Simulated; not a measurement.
# NiLi2F2, B3LYP: a self-consistent calculation at fixed positions

Program: an electronic-structure code (development build), plane waves with its own PAW datasets. The cell is a known structure type with other elements put in, then strained and with its atoms displaced. It was generated, and needn't be a real material.

## Input

Lengths are in Å, energies in eV and positions fractional. Keys for the starting density, mixing and convergence are left out.

```yaml
crystal:
  lattice:
    - [0.015272, 2.814123, 0.035681]
    - [3.835271, 0.02057, -0.003961]
    - [1.930048, 1.359401, -4.677041]
  atoms:
    - { symbol: Ni, position: [0.988396, 0.459039, 0.033307], spin: 2.0 }
    - { symbol: Li, position: [0.32904, 0.810087, 0.45855] }
    - { symbol: Li, position: [0.636279, 0.216547, 0.576245] }
    - { symbol: F, position: [0.379898, 0.346762, 0.301089] }
    - { symbol: F, position: [0.618038, 0.668753, 0.739634] }
kpoints:
  mp_grid: { grid: [7, 5, 4], shift: [0, 0, 0] }
magnetization:
  spin_polarized: true
scf:
  occupations: { method: fermi_dirac }
hamiltonian:
  pseudopotentials: { kind: paw }
  xc: b3lyp
basis:
  ecutwfc: 420
```

## Result

- Free energy: -7879.1487 eV per cell, -1575.8297 eV per atom (its zero depends on the PAW datasets)
- Energy extrapolated to zero smearing: -7879.1435 eV per cell
- Valence electrons: 38
- k-points at the start of the run: 71
- Spin: collinear
- Total spin moment of the cell: about 1.2 μB

Electrons near each atom are the smooth valence density's integral over a sphere (radii in Å: Ni 1.38, Li 1.40, F 0.96). The spheres may overlap, only waves up to 11 Å⁻¹ are summed, and the values aren't ionic charges. The spin moments are the program's own, from other spheres that don't overlap.

| Atom | Electrons | Spin moment, μB |
|---|---|---|
| Ni 1 | 18.05 | 0.98 |
| Li 2 | 3.80 | 0.00 |
| Li 3 | 4.04 | 0.00 |
| F 4 | 6.87 | 0.04 |
| F 5 | 6.82 | 0.04 |

Long-wave Fourier components of the smooth valence density, as its integral over the cell times exp(-iG·r), in electrons:

| h k l | d, Å | Re | Im |
|---|---|---|---|
| 0 0 1 | 4.692 | 9.02 | -2.54 |
| 0 1 1 | 3.553 | -22.6 | 0.69 |
| 0 1 0 | 3.547 | -19.0 | -3.52 |
| 1 0 0 | 2.714 | 3.49 | 0.70 |
| 1 0 1 | 2.676 | 8.41 | -1.13 |
| 0 1 2 | 2.427 | -5.80 | 0.01 |
| 0 1 -1 | 2.421 | -3.89 | -4.81 |
| 0 0 2 | 2.346 | 5.02 | -3.24 |
| 1 1 1 | 2.280 | -5.38 | -2.75 |
| 1 -1 0 | 2.257 | -5.71 | 2.04 |
| 1 0 -1 | 2.118 | 20.2 | 4.63 |
| 1 1 0 | 2.066 | -10.0 | -3.42 |
| 1 0 2 | 2.066 | 18.3 | -5.72 |
| 1 -1 -1 | 2.051 | -8.03 | 0.55 |

This state isn't known to be the ground state.
